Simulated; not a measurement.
# SnMnTb2, PBE: a self-consistent calculation at fixed positions

Program: an electronic-structure code (development build), plane waves with its own PAW datasets. The cell is a known structure type with other elements put in, then strained and with its atoms displaced. It was generated, and needn't be a real material.

## Input

Lengths are in Å, energies in eV and positions fractional. Keys for the starting density, mixing and convergence are left out.

```yaml
crystal:
  lattice:
    - [0.032602, 3.533587, 3.427662]
    - [3.39015, 0.017743, 3.442521]
    - [3.358188, 3.516483, 0.049705]
  atoms:
    - { symbol: Sn, position: [0.56926, 0.445033, 0.444512] }
    - { symbol: Mn, position: [0.987646, 0.048274, 0.003456] }
    - { symbol: Tb, position: [0.273349, 0.223273, 0.273731] }
    - { symbol: Tb, position: [0.728578, 0.745981, 0.787797] }
kpoints:
  mp_grid: { grid: [5, 5, 5], shift: [0.5, 0.0, 0.5] }
magnetization:
  spin_polarized: false
scf:
  occupations: { method: cold, width: 0.0737 }
  lower_state_search: "off"
hamiltonian:
  pseudopotentials: { kind: paw }
  xc: pbe
basis:
  ecutwfc: 420
```

## Result

- Free energy: -29798.4549 eV per cell, -7449.6137 eV per atom (its zero depends on the PAW datasets)
- Energy extrapolated to zero smearing: -29798.4644 eV per cell
- Valence electrons: 67
- k-points at the start of the run: 63
- Spin: not polarised

Electrons near each atom are the smooth valence density's integral over a sphere (radii in Å: Sn 1.40, Mn 1.40, Tb 1.40). The spheres may overlap, only waves up to 11 Å⁻¹ are summed, and the values aren't ionic charges.

| Atom | Electrons |
|---|---|
| Sn 1 | 12.64 |
| Mn 2 | 14.45 |
| Tb 3 | 17.16 |
| Tb 4 | 17.20 |

Long-wave Fourier components of the smooth valence density, as its integral over the cell times exp(-iG·r), in electrons:

| h k l | d, Å | Re | Im |
|---|---|---|---|
| 1 1 1 | 3.995 | 2.68 | -5.64 |
| 0 1 0 | 3.969 | 4.04 | -6.83 |
| 1 0 0 | 3.943 | -1.00 | 5.19 |
| 0 0 1 | 3.918 | 3.86 | -3.91 |
| 1 0 1 | 3.516 | -4.79 | 5.03 |
| 1 1 0 | 3.410 | -5.40 | -5.68 |
| 0 1 1 | 3.357 | -7.57 | 4.62 |
| 2 1 1 | 2.460 | 34.6 | -4.77 |
| 0 1 -1 | 2.436 | 33.7 | 2.99 |
| 1 1 2 | 2.428 | 32.4 | -4.26 |
| 1 -1 0 | 2.428 | 31.7 | -3.22 |
| 1 2 1 | 2.415 | 32.1 | -1.08 |
| 1 0 -1 | 2.370 | 31.4 | -0.21 |
| 2 1 2 | 2.115 | 0.36 | -1.82 |

This state isn't known to be the ground state.
